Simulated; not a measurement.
# Fe2K2S4, PBE with spin-orbit coupling: a self-consistent calculation at fixed positions

Program: an electronic-structure code (development build), plane waves with its own PAW datasets. The cell matches entry 1008338 of the Crystallography Open Database, at 0.987 times its volume per atom.

## Input

Lengths are in Å, energies in eV and positions fractional. Keys for the starting density, mixing and convergence are left out.

```yaml
crystal:
  lattice:
    - [3.526766, 5.627193, 0.0]
    - [3.526766, -5.627193, 0.0]
    - [2.115781, 0.0, -4.936497]
  atoms:
    - { symbol: Fe, position: [0.99668, 0.00332, 0.75], spin: 4, spin_axis: [0.39394, 0.0, -0.91914] }
    - { symbol: Fe, position: [0.00332, 0.99668, 0.25], spin: -4, spin_axis: [0.39394, 0.0, -0.91914] }
    - { symbol: K, position: [0.3572, 0.6428, 0.75] }
    - { symbol: K, position: [0.6428, 0.3572, 0.25] }
    - { symbol: S, position: [0.3058, 0.0862, 0.8932] }
    - { symbol: S, position: [0.9138, 0.6942, 0.6068] }
    - { symbol: S, position: [0.6942, 0.9138, 0.1068] }
    - { symbol: S, position: [0.0862, 0.3058, 0.3932] }
kpoints:
  mp_grid: { grid: [3, 3, 4], shift: [0.0, 0.0, 0.0] }
magnetization:
  noncollinear: true
  spin_orbit: true
scf:
  occupations: { method: cold, width: 0.0831 }
hamiltonian:
  pseudopotentials: { kind: paw_fr }
  xc: pbe
basis:
  ecutwfc: 420
```

## Result

- Free energy: -15652.1107 eV per cell, -1956.5138 eV per atom (its zero depends on the PAW datasets)
- Energy extrapolated to zero smearing: -15652.1107 eV per cell
- Valence electrons: 74
- k-points at the start of the run: 24
- Spin: spinor wavefunctions
- Total spin moment of the cell: about (0.0, 0.0, 0.0) μB

Electrons near each atom are the smooth valence density's integral over a sphere (radii in Å: Fe 1.40, K 1.40, S 1.32). The spheres may overlap, only waves up to 11 Å⁻¹ are summed, and the values aren't ionic charges. The spin moments are the program's own, under a smooth weight round each atom that overlaps its neighbours', so an atom can show some of a neighbour's spin and they needn't add up to the total.

| Atom | Electrons | Spin moment (x, y, z), μB |
|---|---|---|
| Fe 1 | 15.97 | 1.06, 0.00, -2.47 |
| Fe 2 | 15.97 | -1.06, 0.00, 2.47 |
| K 3 | 7.82 | 0.00, 0.00, 0.00 |
| K 4 | 7.82 | 0.00, 0.00, 0.00 |
| S 5 | 5.39 | 0.00, 0.00, 0.00 |
| S 6 | 5.39 | 0.00, 0.00, 0.00 |
| S 7 | 5.39 | 0.00, 0.00, 0.00 |
| S 8 | 5.39 | 0.00, 0.00, 0.00 |

Long-wave Fourier components of the smooth valence density, as its integral over the cell times exp(-iG·r), in electrons:

| h k l | d, Å | Re | Im |
|---|---|---|---|
| 1 -1 0 | 5.627 | 28.9 | 0.00 |
| 0 1 0 | 5.618 | 24.4 | 0.00 |
| 1 0 0 | 5.618 | 24.4 | 0.00 |
| 0 1 1 | 4.559 | -4.01 | 0.00 |
| 1 0 1 | 4.559 | 4.01 | 0.00 |
| 1 -1 1 | 3.711 | -3.91 | 0.00 |
| 1 -1 -1 | 3.711 | 3.91 | 0.00 |
| 1 -2 0 | 3.247 | 31.3 | 0.00 |
| 2 -1 0 | 3.247 | 31.3 | 0.00 |
| 1 1 0 | 3.242 | 25.2 | 0.00 |
| 0 1 -1 | 3.205 | 14.9 | 0.00 |
| 1 0 -1 | 3.205 | -14.9 | 0.00 |
| 1 -2 -1 | 2.998 | 1.91 | 0.00 |
| 2 -1 1 | 2.998 | -1.91 | 0.00 |

This state isn't known to be the ground state.
